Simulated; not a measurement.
# Co4C2, r2SCAN: a self-consistent calculation at fixed positions

Program: an electronic-structure code (development build), plane waves with its own PAW datasets. The cell is strained, with displaced atoms. It was generated, and needn't be a real material.

## Input

Lengths are in Å, energies in eV and positions fractional. Keys for the starting density, mixing and convergence are left out.

```yaml
crystal:
  lattice:
    - [2.887409, -0.012401, -0.014446]
    - [-0.019035, 4.523731, -0.040469]
    - [-0.021795, -0.039779, 4.247498]
  atoms:
    - { symbol: Co, position: [0.047049, 0.321571, 0.246442] }
    - { symbol: Co, position: [0.462797, 0.153819, 0.74543] }
    - { symbol: Co, position: [0.038922, 0.660291, 0.791698] }
    - { symbol: Co, position: [0.489533, 0.866163, 0.240207] }
    - { symbol: C, position: [0.998823, 0.019747, 0.984565] }
    - { symbol: C, position: [0.44995, 0.46676, 0.521545] }
kpoints:
  mp_grid: { grid: [6, 4, 4], shift: [0.0, 0.0, 0.0] }
magnetization:
  spin_polarized: false
scf:
  occupations: { method: fermi_dirac, width: 0.0452 }
  lower_state_search: "off"
hamiltonian:
  pseudopotentials: { kind: paw }
  xc: r2scan
basis:
  ecutwfc: 500
```

## Result

- Free energy: -21026.3119 eV per cell, -3504.3853 eV per atom (its zero depends on the PAW datasets)
- Energy extrapolated to zero smearing: -21026.2909 eV per cell
- Valence electrons: 76
- k-points at the start of the run: 52
- Spin: not polarised

Electrons near each atom are the smooth valence density's integral over a sphere (radii in Å: Co 1.39, C 1.06). The spheres may overlap, only waves up to 11 Å⁻¹ are summed, and the values aren't ionic charges.

| Atom | Electrons |
|---|---|
| Co 1 | 17.79 |
| Co 2 | 17.98 |
| Co 3 | 17.44 |
| Co 4 | 17.26 |
| C 5 | 4.49 |
| C 6 | 4.26 |

Long-wave Fourier components of the smooth valence density, as its integral over the cell times exp(-iG·r), in electrons:

| h k l | d, Å | Re | Im |
|---|---|---|---|
| 0 1 0 | 4.523 | 3.97 | -2.99 |
| 0 0 1 | 4.247 | 4.59 | 0.23 |
| 0 1 -1 | 3.125 | 4.98 | 6.08 |
| 0 1 1 | 3.068 | 1.20 | 1.27 |
| 1 0 0 | 2.887 | -0.44 | -11.1 |
| 1 -1 0 | 2.443 | -18.2 | 1.15 |
| 1 1 0 | 2.424 | -22.8 | 1.80 |
| 1 0 -1 | 2.399 | 4.73 | -0.16 |
| 1 0 1 | 2.376 | 7.20 | -0.21 |
| 0 2 0 | 2.261 | -13.1 | -0.40 |
| 0 0 2 | 2.123 | -36.1 | 2.63 |
| 1 1 -1 | 2.122 | 30.4 | -2.10 |
| 1 -1 1 | 2.119 | 30.8 | -2.45 |
| 1 -1 -1 | 2.117 | -35.2 | 0.79 |

This state isn't known to be the ground state.
